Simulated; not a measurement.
# Cl8Au2Pt4, a composed functional: a self-consistent calculation at fixed positions

Program: an electronic-structure code (development build), plane waves with its own PAW datasets. The cell is a slab in vacuum. It was generated, and needn't be a real material.

## Input

Lengths are in Å, energies in eV and positions fractional. Keys for the starting density, mixing and convergence are left out.

```yaml
crystal:
  lattice:
    - [6.745632, 0.0, 0.0]
    - [-0.119032, 8.10145, 0.0]
    - [0.0, 0.0, 22.41973895]
  atoms:
    - { symbol: Cl, position: [0.964926, 0.964312, 0.5531926] }
    - { symbol: Cl, position: [0.915399, 0.479518, 0.53765679] }
    - { symbol: Cl, position: [0.272299, 0.997164, 0.39129196] }
    - { symbol: Cl, position: [0.315117, 0.493375, 0.40123498] }
    - { symbol: Au, position: [0.270671, 0.959725, 0.61752682] }
    - { symbol: Au, position: [0.617453, 0.477613, 0.47097231] }
    - { symbol: Pt, position: [0.778916, 0.715069, 0.60896448] }
    - { symbol: Pt, position: [0.097297, 0.233526, 0.4771401] }
    - { symbol: Pt, position: [0.741062, 0.211404, 0.62086981] }
    - { symbol: Pt, position: [0.133816, 0.735007, 0.46908271] }
    - { symbol: Cl, position: [0.387094, 0.75901, 0.564014] }
    - { symbol: Cl, position: [0.479693, 0.268585, 0.52578584] }
    - { symbol: Cl, position: [0.835952, 0.205766, 0.3791302] }
    - { symbol: Cl, position: [0.735793, 0.710493, 0.41189512] }
kpoints:
  mp_grid: { grid: [3, 3, 1], shift: [0.0, 0.5, 0.0] }
magnetization:
  spin_polarized: false
scf:
  occupations: { method: fermi_dirac, width: 0.0416 }
  lower_state_search: "off"
hamiltonian:
  pseudopotentials: { kind: paw }
  xc: { exchange: pbe, correlation: vwn5 }
efield:
  axis: 3
  dipole_correction: true
  amplitude: 0.148
basis:
  ecutwfc: 420
```

## Result

- Free energy: -85723.5473 eV per cell, -6123.1105 eV per atom (its zero depends on the PAW datasets)
- Energy extrapolated to zero smearing: -85723.4949 eV per cell
- Valence electrons: 166
- k-points at the start of the run: 5
- Spin: not polarised

Electrons near each atom are the smooth valence density's integral over a sphere (radii in Å: Cl 1.28, Au 1.40, Pt 1.40). The spheres may overlap, only waves up to 11 Å⁻¹ are summed, and the values aren't ionic charges.

| Atom | Electrons |
|---|---|
| Cl 1 | 6.11 |
| Cl 2 | 6.12 |
| Cl 3 | 5.98 |
| Cl 4 | 6.05 |
| Au 5 | 17.81 |
| Au 6 | 17.76 |
| Pt 7 | 16.55 |
| Pt 8 | 16.41 |
| Pt 9 | 16.51 |
| Pt 10 | 16.41 |
| Cl 11 | 6.30 |
| Cl 12 | 6.21 |
| Cl 13 | 6.00 |
| Cl 14 | 6.10 |

Long-wave Fourier components of the smooth valence density, as its integral over the cell times exp(-iG·r), in electrons:

| h k l | d, Å | Re | Im |
|---|---|---|---|
| 0 0 1 | 22.420 | -142 | 17.5 |
| 0 0 2 | 11.210 | 84.3 | -22.8 |
| 0 1 0 | 8.101 | 0.04 | 2.56 |
| 0 1 1 | 7.619 | 0.47 | 12.4 |
| 0 1 -1 | 7.619 | 9.54 | -17.1 |
| 0 0 3 | 7.473 | -21.0 | 11.6 |
| 1 0 0 | 6.745 | 10.8 | 4.78 |
| 0 1 2 | 6.566 | -9.69 | -22.0 |
| 0 1 -2 | 6.566 | -23.7 | 24.2 |
| 1 0 1 | 6.459 | -21.4 | -3.03 |
| 1 0 -1 | 6.459 | 0.27 | 0.04 |
| 1 0 2 | 5.779 | 26.6 | -4.00 |
| 1 0 -2 | 5.779 | -6.77 | -8.53 |
| 0 0 4 | 5.605 | -19.7 | 10.7 |

This state isn't known to be the ground state.
